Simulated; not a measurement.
# PrS2Rb, PBE: a self-consistent calculation at fixed positions

Program: an electronic-structure code (development build), plane waves with its own PAW datasets. The cell matches entry 4030792 of the Crystallography Open Database, at 1.045 times its volume per atom.

## Input

Lengths are in Å, energies in eV and positions fractional. Keys for the starting density, mixing and convergence are left out.

```yaml
crystal:
  lattice:
    - [4.28346, 0.0, 0.0]
    - [-2.14173, 3.709592, 0.0]
    - [-2.14173, 1.236531, 7.745269]
  atoms:
    - { symbol: Pr, position: [0.5, 0.5, 0.5] }
    - { symbol: S, position: [0.2329, 0.7671, 0.6987] }
    - { symbol: S, position: [0.7671, 0.2329, 0.3013] }
    - { symbol: Rb, position: [0.0, 0.0, 0.0] }
kpoints:
  mp_grid: { grid: [5, 5, 3], shift: [0.0, 0.0, 0.5] }
magnetization:
  spin_polarized: false
scf:
  occupations: { method: fermi_dirac }
  lower_state_search: "off"
hamiltonian:
  pseudopotentials: { kind: paw }
  xc: pbe
basis:
  ecutwfc: 420
```

## Result

- Free energy: -12012.6945 eV per cell, -3003.1736 eV per atom (its zero depends on the PAW datasets)
- Energy extrapolated to zero smearing: -12012.4348 eV per cell
- Valence electrons: 34
- k-points at the start of the run: 24
- Spin: not polarised

Electrons near each atom are the smooth valence density's integral over a sphere (radii in Å: Pr 1.40, S 1.32, Rb 1.40). The spheres may overlap, only waves up to 11 Å⁻¹ are summed, and the values aren't ionic charges.

| Atom | Electrons |
|---|---|
| Pr 1 | 10.33 |
| S 2 | 5.32 |
| S 3 | 5.32 |
| Rb 4 | 7.47 |

Long-wave Fourier components of the smooth valence density, as its integral over the cell times exp(-iG·r), in electrons:

| h k l | d, Å | Re | Im |
|---|---|---|---|
| 0 0 1 | 7.745 | -6.84 | 0.00 |
| 0 0 2 | 3.873 | 6.81 | 0.00 |
| 0 1 0 | 3.663 | -1.08 | 0.00 |
| 1 0 0 | 3.663 | -1.08 | 0.00 |
| 1 -1 -1 | 3.663 | -1.08 | 0.00 |
| 0 1 1 | 3.534 | 5.14 | 0.00 |
| 1 0 -1 | 3.534 | 5.14 | 0.00 |
| 1 -1 0 | 3.534 | 5.14 | 0.00 |
| 0 1 -1 | 3.127 | 15.6 | 0.00 |
| 1 0 1 | 3.127 | 15.6 | 0.00 |
| 1 -1 -2 | 3.127 | 15.6 | 0.00 |
| 0 1 2 | 2.899 | 1.21 | 0.00 |
| 1 0 -2 | 2.899 | 1.21 | 0.00 |
| 1 -1 1 | 2.899 | 1.21 | 0.00 |

This state isn't known to be the ground state.
